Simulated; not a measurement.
# PtHo, r2SCAN: a self-consistent calculation at fixed positions

Program: an electronic-structure code (development build), plane waves with its own PAW datasets. The cell is a known structure type with other elements put in, then strained and with its atoms displaced. It was generated, and needn't be a real material.

## Input

Lengths are in Å, energies in eV and positions fractional. Keys for the starting density, mixing and convergence are left out.

```yaml
crystal:
  lattice:
    - [3.421044, -0.024276, -0.013808]
    - [-0.024276, 3.480606, -0.013874]
    - [-0.013808, -0.013874, 3.382291]
  atoms:
    - { symbol: Pt, position: [0.474438, 0.53753, 0.563175] }
    - { symbol: Ho, position: [0.0181, 0.995482, 0.027023] }
kpoints:
  mp_grid: { grid: [5, 5, 5], shift: [0.0, 0.0, 0.0] }
magnetization:
  spin_polarized: false
scf:
  occupations: { method: cold, width: 0.0412 }
hamiltonian:
  pseudopotentials: { kind: paw }
  xc: r2scan
basis:
  ecutwfc: 500
```

## Result

- Free energy: -23866.6946 eV per cell, -11933.3473 eV per atom (its zero depends on the PAW datasets)
- Energy extrapolated to zero smearing: -23866.6937 eV per cell
- Valence electrons: 39
- k-points at the start of the run: 63
- Spin: not polarised

Electrons near each atom are the smooth valence density's integral over a sphere (radii in Å: Pt 1.40, Ho 1.40). The spheres may overlap, only waves up to 11 Å⁻¹ are summed, and the values aren't ionic charges.

| Atom | Electrons |
|---|---|
| Pt 1 | 17.10 |
| Ho 2 | 19.08 |

Long-wave Fourier components of the smooth valence density, as its integral over the cell times exp(-iG·r), in electrons:

| h k l | d, Å | Re | Im |
|---|---|---|---|
| 0 1 0 | 3.480 | 2.85 | 3.34 |
| 1 0 0 | 3.421 | 2.58 | -3.66 |
| 0 0 1 | 3.382 | 3.25 | 2.24 |
| 1 -1 0 | 2.457 | 19.5 | 1.74 |
| 0 1 -1 | 2.435 | 19.8 | 3.65 |
| 1 1 0 | 2.422 | 20.0 | -1.62 |
| 0 1 1 | 2.416 | 18.2 | -6.66 |
| 1 0 -1 | 2.415 | 18.7 | 5.17 |
| 1 0 1 | 2.395 | 19.1 | -5.15 |
| 1 -1 -1 | 1.988 | 4.98 | -4.19 |
| 1 -1 1 | 1.988 | 2.67 | -2.87 |
| 1 1 -1 | 1.980 | 3.41 | -1.18 |
| 1 1 1 | 1.959 | 3.49 | 0.45 |
| 0 2 0 | 1.740 | 12.0 | -1.76 |

This state isn't known to be the ground state.
